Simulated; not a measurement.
# Se5Y2Sr2SAu2, r2SCAN: a self-consistent calculation at fixed positions

Program: an electronic-structure code (development build), plane waves with its own PAW datasets. The cell is a crystal's, with a point defect. It was generated, and needn't be a real material.

## Input

Lengths are in Å, energies in eV and positions fractional. Keys for the starting density, mixing and convergence are left out.

```yaml
crystal:
  lattice:
    - [4.142183, -0.002398, -0.026423]
    - [2.075086, -6.960051, 0.006735]
    - [0.066854, 0.030289, -10.545132]
  atoms:
    - { symbol: Se, position: [0.343601, 0.259788, 0.952127] }
    - { symbol: Se, position: [0.631316, 0.710742, 0.431047] }
    - { symbol: Se, position: [0.627091, 0.71784, 0.039493] }
    - { symbol: Se, position: [0.330548, 0.301045, 0.538603] }
    - { symbol: "Y", position: [0.97186, 0.014553, 0.998279] }
    - { symbol: "Y", position: [0.012361, 0.978968, 0.496678] }
    - { symbol: Sr, position: [0.776083, 0.51583, 0.754293] }
    - { symbol: Sr, position: [0.23615, 0.508297, 0.238856] }
    - { symbol: S, position: [0.121822, 0.80379, 0.748776] }
    - { symbol: Se, position: [0.91467, 0.157437, 0.250875] }
    - { symbol: Au, position: [0.439934, 0.058103, 0.751767] }
    - { symbol: Au, position: [0.60295, 0.944032, 0.232692] }
kpoints:
  mp_grid: { grid: [5, 3, 2], shift: [0.0, 0.5, 0.5] }
magnetization:
  spin_polarized: false
scf:
  occupations: { method: fermi_dirac, width: 0.0118 }
  lower_state_search: "off"
hamiltonian:
  pseudopotentials: { kind: paw }
  xc: r2scan
basis:
  ecutwfc: 500
```

## Result

- Free energy: -69472.6272 eV per cell, -5789.3856 eV per atom (its zero depends on the PAW datasets)
- Energy extrapolated to zero smearing: -69472.6272 eV per cell
- Valence electrons: 166
- k-points at the start of the run: 15
- Spin: not polarised

Electrons near each atom are the smooth valence density's integral over a sphere (radii in Å: Se 1.40, Y 1.40, Sr 1.40, S 1.32, Au 1.40). The spheres may overlap, only waves up to 11 Å⁻¹ are summed, and the values aren't ionic charges.

| Atom | Electrons |
|---|---|
| Se 1 | 15.24 |
| Se 2 | 15.16 |
| Se 3 | 15.14 |
| Se 4 | 15.01 |
| Y 5 | 8.83 |
| Y 6 | 8.70 |
| Sr 7 | 7.98 |
| Sr 8 | 7.97 |
| S 9 | 5.38 |
| Se 10 | 15.39 |
| Au 11 | 17.85 |
| Au 12 | 18.07 |

Long-wave Fourier components of the smooth valence density, as its integral over the cell times exp(-iG·r), in electrons:

| h k l | d, Å | Re | Im |
|---|---|---|---|
| 0 0 1 | 10.544 | 3.64 | -11.8 |
| 0 1 0 | 6.959 | 31.7 | -5.99 |
| 0 1 -1 | 5.823 | -6.33 | 4.84 |
| 0 1 1 | 5.793 | 16.5 | -6.14 |
| 0 0 2 | 5.272 | -3.17 | 2.22 |
| 0 1 -2 | 4.214 | -17.2 | 5.74 |
| 0 1 2 | 4.191 | -18.4 | 3.08 |
| 1 1 0 | 3.971 | -34.2 | -2.83 |
| 1 0 0 | 3.969 | -26.8 | 4.55 |
| 1 0 1 | 3.731 | 19.7 | -4.12 |
| 1 1 1 | 3.729 | -6.55 | -11.6 |
| 1 1 -1 | 3.704 | -0.59 | 9.06 |
| 1 0 -1 | 3.697 | -25.3 | 10.6 |
| 0 0 3 | 3.515 | -1.80 | 5.25 |

This state isn't known to be the ground state.
